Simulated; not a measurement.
# Bi4Pb2CdS9, a composed functional: a self-consistent calculation at fixed positions

Program: an electronic-structure code (development build), plane waves with its own PAW datasets. The cell is strained, with displaced atoms. It was generated, and needn't be a real material.

## Input

Lengths are in Å, energies in eV and positions fractional. Keys for the starting density, mixing and convergence are left out.

```yaml
crystal:
  lattice:
    - [-0.079788, 4.052361, 0.01496]
    - [6.908597, -2.157032, -0.02797]
    - [2.75835, -0.107335, -15.045362]
  atoms:
    - { symbol: Bi, position: [0.744118, 0.484969, 0.872555] }
    - { symbol: Bi, position: [0.246819, 0.513672, 0.11521] }
    - { symbol: Bi, position: [0.337255, 0.705036, 0.556868] }
    - { symbol: Bi, position: [0.592543, 0.272832, 0.443391] }
    - { symbol: Pb, position: [0.023971, 0.07831, 0.676754] }
    - { symbol: Pb, position: [0.867452, 0.879098, 0.328292] }
    - { symbol: Cd, position: [0.982639, 0.019027, 0.012844] }
    - { symbol: S, position: [0.5819, 0.289553, 0.01429] }
    - { symbol: S, position: [0.443407, 0.742076, 0.950693] }
    - { symbol: S, position: [0.174328, 0.243964, 0.846798] }
    - { symbol: S, position: [0.796258, 0.779482, 0.167873] }
    - { symbol: S, position: [0.913328, 0.948097, 0.494771] }
    - { symbol: S, position: [0.709777, 0.417022, 0.597486] }
    - { symbol: S, position: [0.204467, 0.548056, 0.357031] }
    - { symbol: S, position: [0.400454, 0.773368, 0.712399] }
    - { symbol: S, position: [0.593045, 0.165761, 0.266216] }
kpoints:
  mp_grid: { grid: [5, 3, 2], shift: [0.0, 0.5, 0.5] }
magnetization:
  spin_polarized: false
scf:
  occupations: { method: fermi_dirac }
  lower_state_search: "off"
hamiltonian:
  pseudopotentials: { kind: paw }
  xc: { exchange: { rpw86: 0.16, slater: 0.84 }, correlation: lda }
basis:
  ecutwfc: 420
```

## Result

- Free energy: -88096.8840 eV per cell, -5506.0553 eV per atom (its zero depends on the PAW datasets)
- Energy extrapolated to zero smearing: -88096.8666 eV per cell
- Valence electrons: 162
- k-points at the start of the run: 15
- Spin: not polarised

Electrons near each atom are the smooth valence density's integral over a sphere (radii in Å: Bi 1.40, Pb 1.40, Cd 1.40, S 1.32). The spheres may overlap, only waves up to 11 Å⁻¹ are summed, and the values aren't ionic charges.

| Atom | Electrons |
|---|---|
| Bi 1 | 12.84 |
| Bi 2 | 12.58 |
| Bi 3 | 12.81 |
| Bi 4 | 12.64 |
| Pb 5 | 11.86 |
| Pb 6 | 12.00 |
| Cd 7 | 18.62 |
| S 8 | 5.40 |
| S 9 | 5.17 |
| S 10 | 5.28 |
| S 11 | 5.21 |
| S 12 | 5.39 |
| S 13 | 5.25 |
| S 14 | 5.11 |
| S 15 | 5.25 |
| S 16 | 5.14 |

Long-wave Fourier components of the smooth valence density, as its integral over the cell times exp(-iG·r), in electrons:

| h k l | d, Å | Re | Im |
|---|---|---|---|
| 0 0 1 | 15.037 | 2.29 | -1.16 |
| 0 0 2 | 7.518 | 25.9 | -0.62 |
| 0 1 0 | 6.749 | 4.89 | 1.29 |
| 0 1 1 | 6.627 | 1.39 | -7.28 |
| 0 1 -1 | 5.775 | -7.78 | -2.39 |
| 0 1 2 | 5.553 | 11.5 | -7.84 |
| 0 0 3 | 5.012 | 15.2 | -0.16 |
| 0 1 -2 | 4.620 | -8.16 | -0.69 |
| 0 1 3 | 4.431 | 25.3 | -4.76 |
| 1 -1 0 | 3.919 | 20.3 | 8.06 |
| 1 -1 -1 | 3.849 | 13.5 | 5.11 |
| 1 0 0 | 3.841 | 10.5 | 6.71 |
| 1 0 1 | 3.762 | 17.8 | 0.07 |
| 0 0 4 | 3.759 | -4.45 | -6.31 |

This state isn't known to be the ground state.
